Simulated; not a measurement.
# Sn4Bi2Ag2Se2, r2SCAN: a self-consistent calculation at fixed positions

Program: an electronic-structure code (development build), plane waves with its own PAW datasets. The cell is a known structure type with other elements put in, then strained and with its atoms displaced. It was generated, and needn't be a real material.

## Input

Lengths are in Å, energies in eV and positions fractional. Keys for the starting density, mixing and convergence are left out.

```yaml
crystal:
  lattice:
    - [4.018452, -0.014017, 0.105702]
    - [2.033427, -6.796299, 0.090093]
    - [-0.234882, 0.047932, -8.762271]
  atoms:
    - { symbol: Sn, position: [0.345274, 0.28969, 0.429503] }
    - { symbol: Sn, position: [0.641347, 0.681801, 0.987894] }
    - { symbol: Sn, position: [0.717618, 0.659708, 0.55115] }
    - { symbol: Sn, position: [0.341296, 0.302757, 0.093869] }
    - { symbol: Bi, position: [0.309254, 0.37308, 0.730668] }
    - { symbol: Bi, position: [0.696795, 0.623065, 0.27374] }
    - { symbol: Ag, position: [0.985718, 0.036776, 0.482416] }
    - { symbol: Ag, position: [0.948116, 0.016113, 0.982011] }
    - { symbol: Se, position: [0.911339, 0.156158, 0.723858] }
    - { symbol: Se, position: [0.075576, 0.858794, 0.221186] }
kpoints:
  mp_grid: { grid: [5, 3, 2], shift: [0.0, 0.0, 0.5] }
magnetization:
  spin_polarized: false
scf:
  occupations: { method: fermi_dirac }
  lower_state_search: "off"
hamiltonian:
  pseudopotentials: { kind: paw }
  xc: r2scan
basis:
  ecutwfc: 500
```

## Result

- Free energy: -75132.7465 eV per cell, -7513.2747 eV per atom (its zero depends on the PAW datasets)
- Energy extrapolated to zero smearing: -75132.6674 eV per cell
- Valence electrons: 156
- k-points at the start of the run: 15
- Spin: not polarised

Electrons near each atom are the smooth valence density's integral over a sphere (radii in Å: Sn 1.40, Bi 1.40, Ag 1.40, Se 1.40). The spheres may overlap, only waves up to 11 Å⁻¹ are summed, and the values aren't ionic charges.

| Atom | Electrons |
|---|---|
| Sn 1 | 12.41 |
| Sn 2 | 12.30 |
| Sn 3 | 12.40 |
| Sn 4 | 12.19 |
| Bi 5 | 13.09 |
| Bi 6 | 13.29 |
| Ag 7 | 18.37 |
| Ag 8 | 18.24 |
| Se 9 | 15.59 |
| Se 10 | 15.38 |

Long-wave Fourier components of the smooth valence density, as its integral over the cell times exp(-iG·r), in electrons:

| h k l | d, Å | Re | Im |
|---|---|---|---|
| 0 0 1 | 8.753 | -3.77 | -7.54 |
| 0 1 0 | 6.789 | 14.5 | -8.75 |
| 0 1 -1 | 5.392 | -20.3 | 7.75 |
| 0 1 1 | 5.337 | 27.2 | 8.16 |
| 0 0 2 | 4.376 | 14.3 | -7.75 |
| 1 1 0 | 3.856 | 19.4 | 0.58 |
| 1 0 0 | 3.842 | 24.3 | 7.88 |
| 0 1 -2 | 3.696 | 16.3 | -2.44 |
| 0 1 2 | 3.660 | 16.0 | 6.46 |
| 1 1 -1 | 3.601 | 2.06 | 1.10 |
| 1 0 -1 | 3.582 | 2.76 | -3.28 |
| 1 1 1 | 3.461 | 6.09 | 7.98 |
| 1 0 1 | 3.458 | -8.82 | 3.06 |
| 0 2 0 | 3.394 | -5.76 | -13.4 |

This state isn't known to be the ground state.
